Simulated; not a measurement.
# Pr2O4, r2SCAN: a self-consistent calculation at fixed positions

Program: an electronic-structure code (development build), plane waves with its own PAW datasets. The cell is a known structure type with other elements put in, at an estimated volume. It was generated, and needn't be a real material.

## Input

Lengths are in Å, energies in eV and positions fractional. Keys for the starting density, mixing and convergence are left out.

```yaml
crystal:
  lattice:
    - [2.66319578, 2.66319578, 0.0]
    - [-2.66319578, 2.66319578, 0.0]
    - [0.0, 0.0, 5.32639156]
  atoms:
    - { symbol: Pr, position: [0.0, 0.0, 0.0], spin: 1.0 }
    - { symbol: Pr, position: [0.5, 0.5, 0.5], spin: 1.0 }
    - { symbol: O, position: [0.5, 0.0, 0.25] }
    - { symbol: O, position: [0.0, 0.5, 0.75] }
    - { symbol: O, position: [0.5, 0.0, 0.75] }
    - { symbol: O, position: [0.0, 0.5, 0.25] }
kpoints:
  mp_grid: { grid: [5, 5, 4], shift: [0.0, 0.0, 0.5] }
magnetization:
  spin_polarized: true
scf:
  occupations: { method: fermi_dirac, width: 0.0101 }
hamiltonian:
  pseudopotentials: { kind: paw }
  xc: r2scan
basis:
  ecutwfc: 500
```

## Result

- Free energy: -16181.5074 eV per cell, -2696.9179 eV per atom (its zero depends on the PAW datasets)
- Energy extrapolated to zero smearing: -16181.5074 eV per cell
- Valence electrons: 50
- k-points at the start of the run: 50 (the crystal's symmetry wasn't imposed)
- Spin: collinear
- Total spin moment of the cell: about 2.0 μB

Electrons near each atom are the smooth valence density's integral over a sphere (radii in Å: Pr 1.40, O 0.95). The spheres may overlap, only waves up to 11 Å⁻¹ are summed, and the values aren't ionic charges. The spin moments are the program's own, from other spheres that don't overlap.

| Atom | Electrons | Spin moment, μB |
|---|---|---|
| Pr 1 | 10.59 | 1.14 |
| Pr 2 | 10.59 | 1.14 |
| O 3 | 5.75 | -0.11 |
| O 4 | 5.75 | -0.11 |
| O 5 | 5.75 | -0.11 |
| O 6 | 5.75 | -0.11 |

Long-wave Fourier components of the smooth valence density, as its integral over the cell times exp(-iG·r), in electrons:

| h k l | d, Å | Re | Im |
|---|---|---|---|
| 0 1 1 | 3.075 | 11.5 | 0.00 |
| 0 1 -1 | 3.075 | 11.5 | 0.00 |
| 1 0 1 | 3.075 | 11.5 | 0.00 |
| 1 0 -1 | 3.075 | 11.5 | 0.00 |
| 0 0 2 | 2.663 | -7.59 | 0.00 |
| 1 1 0 | 2.663 | -7.61 | 0.00 |
| 1 -1 0 | 2.663 | -7.59 | 0.00 |
| 0 2 0 | 1.883 | 14.9 | 0.00 |
| 1 1 2 | 1.883 | 14.9 | 0.00 |
| 1 1 -2 | 1.883 | 14.9 | 0.00 |
| 1 -1 2 | 1.883 | 14.9 | 0.00 |
| 1 -1 -2 | 1.883 | 14.9 | 0.00 |
| 2 0 0 | 1.883 | 14.9 | 0.00 |
| 0 1 3 | 1.606 | 1.63 | 0.00 |

This state isn't known to be the ground state. An open f shell has many self-consistent states, and a run often ends in a higher one.
